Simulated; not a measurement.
# Ti4I4, PBE with spin-orbit coupling: a self-consistent calculation at fixed positions

Program: an electronic-structure code (development build), plane waves with its own PAW datasets. The cell is a known structure type with other elements put in, at an estimated volume. It was generated, and needn't be a real material.

## Input

Lengths are in Å, energies in eV and positions fractional. Keys for the starting density, mixing and convergence are left out.

```yaml
crystal:
  lattice:
    - [4.269081, 0.0, 0.0]
    - [-2.134541, 3.697136, 0.0]
    - [0.0, 0.0, 14.27888]
  atoms:
    - { symbol: Ti, position: [0.33333, 0.66667, 0.125] }
    - { symbol: Ti, position: [0.66666, 0.33333, 0.625] }
    - { symbol: Ti, position: [0.33333, 0.66667, 0.375] }
    - { symbol: Ti, position: [0.66667, 0.33334, 0.875] }
    - { symbol: I, position: [0.0, 0.0, 0.0] }
    - { symbol: I, position: [0.0, 0.0, 0.5] }
    - { symbol: I, position: [0.66667, 0.33333, 0.25] }
    - { symbol: I, position: [0.33334, 0.66667, 0.75] }
kpoints:
  mp_grid: { grid: [5, 5, 2], shift: [0.0, 0.0, 0.0] }
magnetization:
  noncollinear: true
  spin_orbit: true
scf:
  occupations: { method: fermi_dirac }
hamiltonian:
  pseudopotentials: { kind: paw_fr }
  xc: pbe
basis:
  ecutwfc: 420
```

## Result

- Free energy: -40059.1454 eV per cell, -5007.3932 eV per atom (its zero depends on the PAW datasets)
- Energy extrapolated to zero smearing: -40058.8094 eV per cell
- Valence electrons: 116
- k-points at the start of the run: 10
- Spin: spinor wavefunctions, with every site's spin moment under 0.01 μB

Electrons near each atom are the smooth valence density's integral over a sphere (radii in Å: Ti 1.40, I 1.40). The spheres may overlap, only waves up to 11 Å⁻¹ are summed, and the values aren't ionic charges.

| Atom | Electrons |
|---|---|
| Ti 1 | 10.59 |
| Ti 2 | 10.59 |
| Ti 3 | 10.59 |
| Ti 4 | 10.59 |
| I 5 | 15.11 |
| I 6 | 15.11 |
| I 7 | 15.10 |
| I 8 | 15.10 |

Long-wave Fourier components of the smooth valence density, as its integral over the cell times exp(-iG·r), in electrons:

| h k l | d, Å | Re | Im |
|---|---|---|---|
| 0 0 2 | 7.139 | -0.11 | 0.00 |
| 1 -1 0 | 3.697 | -5.02 | 0.00 |
| 1 0 0 | 3.697 | -5.02 | 0.00 |
| 0 1 0 | 3.697 | -5.02 | 0.00 |
| 1 -1 1 | 3.579 | 0.27 | 0.00 |
| 1 -1 -1 | 3.579 | -0.27 | 0.00 |
| 1 0 1 | 3.579 | -0.27 | 0.00 |
| 1 0 -1 | 3.579 | 0.27 | 0.00 |
| 0 1 1 | 3.579 | 0.27 | 0.00 |
| 0 1 -1 | 3.579 | -0.27 | 0.00 |
| 0 0 4 | 3.570 | 13.1 | 0.00 |
| 1 -1 2 | 3.283 | 32.5 | 0.00 |
| 1 -1 -2 | 3.283 | 32.5 | 0.00 |
| 1 0 2 | 3.283 | 32.5 | 0.00 |

This state isn't known to be the ground state.
